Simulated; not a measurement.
# CO2NH3, B3LYP: a self-consistent calculation at fixed positions

Program: an electronic-structure code (development build), plane waves with its own PAW datasets. The system is an isolated atom, molecule or cluster in a periodic box.

## Input

Lengths are in Å, energies in eV and positions fractional. Keys for the starting density, mixing and convergence are left out.

```yaml
crystal:
  lattice:
    - [12.561565, 0.0, 0.0]
    - [0.0, 11.457223, 0.0]
    - [0.0, 0.0, 10.442637]
  atoms:
    - { symbol: C, position: [0.498630158, 0.508643563, 0.526317685] }
    - { symbol: O, position: [0.607638202, 0.496305193, 0.556322375] }
    - { symbol: "N", position: [0.427129577, 0.40805011, 0.521446067] }
    - { symbol: O, position: [0.462452592, 0.606974206, 0.496093667] }
    - { symbol: H, position: [0.641526817, 0.472225612, 0.478054966] }
    - { symbol: H, position: [0.407526749, 0.393025794, 0.431211403] }
    - { symbol: H, position: [0.358473183, 0.435489614, 0.568788597] }
kpoints:
  mp_grid: { grid: [1, 1, 1], shift: [0, 0, 0] }
magnetization:
  spin_polarized: false
scf:
  occupations: { method: gaussian, width: 0.0289 }
hamiltonian:
  pseudopotentials: { kind: paw }
  xc: b3lyp
basis:
  ecutwfc: 420
```

## Result

- Free energy: -1823.1119 eV per cell, -260.4446 eV per atom (its zero depends on the PAW datasets)
- Valence electrons: 24
- k-points at the start of the run: 1
- Spin: not polarised

Electrons near each atom are the smooth valence density's integral over a sphere (radii in Å: C 1.06, O 0.95, N 1.02, H 0.66). The spheres may overlap, only waves up to 11 Å⁻¹ are summed, and the values aren't ionic charges.

| Atom | Electrons |
|---|---|
| C 1 | 5.14 |
| O 2 | 5.97 |
| N 3 | 5.48 |
| O 4 | 5.88 |
| H 5 | 1.05 |
| H 6 | 1.01 |
| H 7 | 0.91 |

Long-wave Fourier components of the smooth valence density, as its integral over the cell times exp(-iG·r), in electrons:

| h k l | d, Å | Re | Im |
|---|---|---|---|
| 1 0 0 | 12.562 | -20.7 | -0.39 |
| 0 1 0 | 11.457 | -20.8 | 0.13 |
| 0 0 1 | 10.443 | -22.5 | 3.20 |
| 1 1 0 | 8.465 | 17.1 | -1.00 |
| 1 -1 0 | 8.465 | 18.4 | 0.12 |
| 1 0 1 | 8.030 | 18.5 | -2.04 |
| 1 0 -1 | 8.030 | 20.4 | 3.05 |
| 0 1 1 | 7.718 | 19.9 | -3.28 |
| 0 1 -1 | 7.718 | 19.0 | 2.78 |
| 1 1 1 | 6.576 | -15.6 | 3.17 |
| 1 1 -1 | 6.576 | -16.7 | -1.33 |
| 1 -1 1 | 6.576 | -16.0 | 2.22 |
| 1 -1 -1 | 6.576 | -18.6 | -2.92 |
| 2 0 0 | 6.281 | 12.5 | 1.60 |

This state isn't known to be the ground state.
